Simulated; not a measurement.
# N, r2SCAN: a self-consistent calculation at fixed positions

Program: an electronic-structure code (development build), plane waves with its own PAW datasets. The system is an isolated atom, molecule or cluster in a periodic box.

## Input

Lengths are in Å, energies in eV and positions fractional. Keys for the starting density, mixing and convergence are left out.

```yaml
crystal:
  lattice:
    - [9.796632, 0.0, 0.0]
    - [0.0, 10.758118, 0.0]
    - [0.0, 0.0, 11.285464]
  atoms:
    - { symbol: "N", position: [0.299144, 0.041813, 0.49123] }
kpoints:
  mp_grid: { grid: [1, 1, 1], shift: [0.0, 0.0, 0.0] }
magnetization:
  spin_polarized: false
scf:
  occupations: { method: fermi_dirac, width: 0.1173 }
  lower_state_search: "off"
hamiltonian:
  pseudopotentials: { kind: paw }
  xc: r2scan
basis:
  ecutwfc: 500
```

## Result

- Free energy: -376.2003 eV per cell, -376.2003 eV per atom (its zero depends on the PAW datasets)
- Energy extrapolated to zero smearing: -375.9564 eV per cell
- Valence electrons: 5
- k-points at the start of the run: 1
- Spin: not polarised

Electrons near each atom are the smooth valence density's integral over a sphere (radii in Å: N 1.02). The spheres may overlap, only waves up to 11 Å⁻¹ are summed, and the values aren't ionic charges.

| Atom | Electrons |
|---|---|
| N 1 | 3.99 |

Long-wave Fourier components of the smooth valence density, as its integral over the cell times exp(-iG·r), in electrons:

| h k l | d, Å | Re | Im |
|---|---|---|---|
| 0 0 1 | 11.286 | -4.81 | -0.27 |
| 0 1 0 | 10.758 | 4.64 | -1.25 |
| 1 0 0 | 9.797 | -1.45 | -4.54 |
| 0 1 1 | 7.787 | -4.53 | 0.95 |
| 0 1 -1 | 7.787 | -4.40 | 1.45 |
| 1 0 1 | 7.398 | 1.15 | 4.45 |
| 1 0 -1 | 7.398 | 1.63 | 4.29 |
| 1 1 0 | 7.243 | -2.48 | -3.85 |
| 1 -1 0 | 7.243 | -0.21 | -4.57 |
| 1 1 1 | 6.096 | 2.18 | 3.84 |
| 1 1 -1 | 6.096 | 2.59 | 3.58 |
| 1 -1 1 | 6.096 | -0.04 | 4.42 |
| 1 -1 -1 | 6.096 | 0.45 | 4.40 |
| 0 0 2 | 5.643 | 4.30 | 0.48 |

This state isn't known to be the ground state.
